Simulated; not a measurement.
# Ru2O6Sr2, PBE +U: a self-consistent calculation at fixed positions

Program: an electronic-structure code (development build), plane waves with its own PAW datasets. The cell is a known structure type with other elements put in, at an estimated volume. It was generated, and needn't be a real material.

## Input

Lengths are in Å, energies in eV and positions fractional. Keys for the starting density, mixing and convergence are left out.

```yaml
crystal:
  lattice:
    - [0.0, 3.85237118, 3.85237118]
    - [3.85237118, 0.0, 3.85237118]
    - [3.85237118, 3.85237118, 0.0]
  atoms:
    - { symbol: Ru, position: [0.0, 0.0, 0.0], spin: 2.0 }
    - { symbol: Ru, position: [0.5, 0.5, 0.5], spin: 2.0 }
    - { symbol: O, position: [0.75, 0.25, 0.25] }
    - { symbol: O, position: [0.25, 0.75, 0.75] }
    - { symbol: O, position: [0.25, 0.75, 0.25] }
    - { symbol: O, position: [0.75, 0.25, 0.75] }
    - { symbol: O, position: [0.25, 0.25, 0.75] }
    - { symbol: O, position: [0.75, 0.75, 0.25] }
    - { symbol: Sr, position: [0.25, 0.25, 0.25] }
    - { symbol: Sr, position: [0.75, 0.75, 0.75] }
kpoints:
  mp_grid: { grid: [4, 4, 4], shift: [0.0, 0.0, 0.0] }
magnetization:
  spin_polarized: true
scf:
  occupations: { method: fermi_dirac }
hamiltonian:
  pseudopotentials: { kind: paw }
  xc: pbe
  hubbard:
    sites: [{ species: Ru, l: d, u_eff: 3.01 }]
    projectors: all-electron-ortho-atomic
basis:
  ecutwfc: 420
```

## Result

- Free energy: -22247.3897 eV per cell, -2224.7390 eV per atom (its zero depends on the PAW datasets)
- Energy extrapolated to zero smearing: -22247.3562 eV per cell
- Valence electrons: 88
- k-points at the start of the run: 8
- Spin: collinear
- Total spin moment of the cell: about 4.0 μB

Electrons near each atom are the smooth valence density's integral over a sphere (radii in Å: Ru 1.40, O 0.95, Sr 1.40). The spheres may overlap, only waves up to 11 Å⁻¹ are summed, and the values aren't ionic charges. The spin moments are the program's own, from other spheres that don't overlap.

| Atom | Electrons | Spin moment, μB |
|---|---|---|
| Ru 1 | 16.25 | 0.99 |
| Ru 2 | 16.25 | 0.99 |
| O 3 | 5.79 | 0.18 |
| O 4 | 5.79 | 0.18 |
| O 5 | 5.79 | 0.18 |
| O 6 | 5.79 | 0.18 |
| O 7 | 5.79 | 0.18 |
| O 8 | 5.79 | 0.18 |
| Sr 9 | 8.09 | 0.01 |
| Sr 10 | 8.09 | 0.01 |

Long-wave Fourier components of the smooth valence density, as its integral over the cell times exp(-iG·r), in electrons:

| h k l | d, Å | Re | Im |
|---|---|---|---|
| 0 1 1 | 3.852 | 20.9 | 0.00 |
| 1 0 1 | 3.852 | 20.9 | 0.00 |
| 1 1 0 | 3.852 | 20.9 | 0.00 |
| 1 -1 0 | 2.724 | 17.1 | 0.00 |
| 0 1 -1 | 2.724 | 17.1 | 0.00 |
| 1 0 -1 | 2.724 | 17.1 | 0.00 |
| 1 2 1 | 2.724 | 17.1 | 0.00 |
| 2 1 1 | 2.724 | 17.1 | 0.00 |
| 1 1 2 | 2.724 | 17.1 | 0.00 |
| 0 2 0 | 2.224 | -13.0 | 0.00 |
| 2 0 0 | 2.224 | -13.0 | 0.00 |
| 0 0 2 | 2.224 | -13.0 | 0.00 |
| 2 2 2 | 2.224 | -13.0 | 0.00 |
| 0 2 2 | 1.926 | 32.1 | 0.00 |

This state isn't known to be the ground state.
